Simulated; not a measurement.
# Y6Bi2P4, LDA: a self-consistent calculation at fixed positions

Program: an electronic-structure code (development build), plane waves with its own PAW datasets. The cell is disordered. It was generated, and needn't be a real material.

## Input

Lengths are in Å, energies in eV and positions fractional. Keys for the starting density, mixing and convergence are left out.

```yaml
crystal:
  lattice:
    - [8.281385, 0.253571, 0.376935]
    - [-0.041226, 7.821708, 1.136632]
    - [1.015513, 0.776495, 5.629886]
  atoms:
    - { symbol: "Y", position: [0.04329, 0.555359, 0.002101] }
    - { symbol: "Y", position: [0.325584, 0.273126, 0.260178] }
    - { symbol: Bi, position: [0.730101, 0.528124, 0.721815] }
    - { symbol: Bi, position: [0.396253, 0.436951, 0.676065] }
    - { symbol: P, position: [0.986946, 0.05939, 0.501363] }
    - { symbol: P, position: [0.682496, 0.335175, 0.417288] }
    - { symbol: P, position: [0.937261, 0.783894, 0.365639] }
    - { symbol: P, position: [0.085165, 0.490792, 0.512189] }
    - { symbol: "Y", position: [0.630734, 0.953072, 0.588845] }
    - { symbol: "Y", position: [0.270448, 0.823129, 0.454548] }
    - { symbol: "Y", position: [0.65219, 0.70793, 0.171915] }
    - { symbol: "Y", position: [0.955639, 0.130398, 0.984636] }
kpoints:
  mp_grid: { grid: [3, 3, 4], shift: [0.5, 0.0, 0.0] }
magnetization:
  spin_polarized: false
scf:
  occupations: { method: fermi_dirac, width: 0.1224 }
  lower_state_search: "off"
hamiltonian:
  pseudopotentials: { kind: paw }
  xc: lda
basis:
  ecutwfc: 420
```

## Result

- Free energy: -49551.5944 eV per cell, -4129.2995 eV per atom (its zero depends on the PAW datasets)
- Energy extrapolated to zero smearing: -49551.2956 eV per cell
- Valence electrons: 116
- k-points at the start of the run: 19
- Spin: not polarised

Electrons near each atom are the smooth valence density's integral over a sphere (radii in Å: Y 1.40, Bi 1.40, P 1.39). The spheres may overlap, only waves up to 11 Å⁻¹ are summed, and the values aren't ionic charges.

| Atom | Electrons |
|---|---|
| Y 1 | 8.85 |
| Y 2 | 8.80 |
| Bi 3 | 12.96 |
| Bi 4 | 12.99 |
| P 5 | 4.32 |
| P 6 | 4.34 |
| P 7 | 4.46 |
| P 8 | 4.40 |
| Y 9 | 8.82 |
| Y 10 | 8.86 |
| Y 11 | 8.91 |
| Y 12 | 8.73 |

Long-wave Fourier components of the smooth valence density, as its integral over the cell times exp(-iG·r), in electrons:

| h k l | d, Å | Re | Im |
|---|---|---|---|
| 1 0 0 | 8.079 | -1.34 | 5.86 |
| 0 1 0 | 7.601 | -20.0 | 3.25 |
| 1 -1 0 | 5.625 | 15.3 | 1.08 |
| 1 1 0 | 5.451 | -3.45 | 0.81 |
| 0 0 1 | 5.414 | -15.7 | 5.24 |
| 0 1 1 | 5.117 | -1.49 | -18.5 |
| 1 0 1 | 5.051 | 6.92 | -0.19 |
| 1 1 1 | 4.752 | -6.55 | 2.58 |
| 1 0 -1 | 4.093 | 22.4 | 9.42 |
| 2 0 0 | 4.040 | -4.69 | -0.90 |
| 1 -1 -1 | 3.993 | 3.24 | 5.12 |
| 0 1 -1 | 3.932 | -7.00 | 8.72 |
| 1 -1 1 | 3.815 | 2.46 | 4.51 |
| 0 2 0 | 3.801 | 11.2 | 2.24 |

This state isn't known to be the ground state.
